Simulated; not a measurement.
# Ba2CaTeO6, PBE: a self-consistent calculation at fixed positions

Program: an electronic-structure code (development build), plane waves with its own PAW datasets. The cell is a known structure type with other elements put in, at an estimated volume. It was generated, and needn't be a real material.

## Input

Lengths are in Å, energies in eV and positions fractional. Keys for the starting density, mixing and convergence are left out.

```yaml
crystal:
  lattice:
    - [0.0, 4.34698, 4.34698]
    - [4.34698, 0.0, 4.34698]
    - [4.34698, 4.34698, 0.0]
  atoms:
    - { symbol: Ba, position: [0.25, 0.25, 0.25] }
    - { symbol: Ba, position: [0.75, 0.75, 0.75] }
    - { symbol: Ca, position: [0.5, 0.5, 0.5] }
    - { symbol: Te, position: [0.0, 0.0, 0.0] }
    - { symbol: O, position: [0.767, 0.233, 0.233] }
    - { symbol: O, position: [0.233, 0.767, 0.233] }
    - { symbol: O, position: [0.233, 0.767, 0.767] }
    - { symbol: O, position: [0.767, 0.233, 0.767] }
    - { symbol: O, position: [0.233, 0.233, 0.767] }
    - { symbol: O, position: [0.767, 0.767, 0.233] }
kpoints:
  mp_grid: { grid: [4, 4, 4], shift: [0.0, 0.0, 0.0] }
magnetization:
  spin_polarized: false
scf:
  occupations: { method: fermi_dirac }
  lower_state_search: "off"
hamiltonian:
  pseudopotentials: { kind: paw }
  xc: pbe
basis:
  ecutwfc: 420
```

## Result

- Free energy: -24108.9096 eV per cell, -2410.8910 eV per atom (its zero depends on the PAW datasets)
- Energy extrapolated to zero smearing: -24108.9096 eV per cell
- Valence electrons: 82
- k-points at the start of the run: 8
- Spin: not polarised

Electrons near each atom are the smooth valence density's integral over a sphere (radii in Å: Ba 1.40, Ca 1.40, Te 1.40, O 0.95). The spheres may overlap, only waves up to 11 Å⁻¹ are summed, and the values aren't ionic charges.

| Atom | Electrons |
|---|---|
| Ba 1 | 7.31 |
| Ba 2 | 7.31 |
| Ca 3 | 8.64 |
| Te 4 | 14.62 |
| O 5 | 5.64 |
| O 6 | 5.64 |
| O 7 | 5.64 |
| O 8 | 5.64 |
| O 9 | 5.64 |
| O 10 | 5.64 |

Long-wave Fourier components of the smooth valence density, as its integral over the cell times exp(-iG·r), in electrons:

| h k l | d, Å | Re | Im |
|---|---|---|---|
| 0 0 1 | 5.019 | 8.32 | 0.00 |
| 0 1 0 | 5.019 | 8.32 | 0.00 |
| 1 0 0 | 5.019 | 8.32 | 0.00 |
| 1 1 1 | 5.019 | 8.32 | 0.00 |
| 0 1 1 | 4.347 | 18.5 | 0.00 |
| 1 0 1 | 4.347 | 18.5 | 0.00 |
| 1 1 0 | 4.347 | 18.5 | 0.00 |
| 0 1 -1 | 3.074 | 13.3 | 0.00 |
| 1 0 -1 | 3.074 | 13.3 | 0.00 |
| 1 1 2 | 3.074 | 13.3 | 0.00 |
| 1 2 1 | 3.074 | 13.3 | 0.00 |
| 1 -1 0 | 3.074 | 13.3 | 0.00 |
| 2 1 1 | 3.074 | 13.3 | 0.00 |
| 0 1 2 | 2.621 | 2.26 | 0.00 |

This state isn't known to be the ground state.
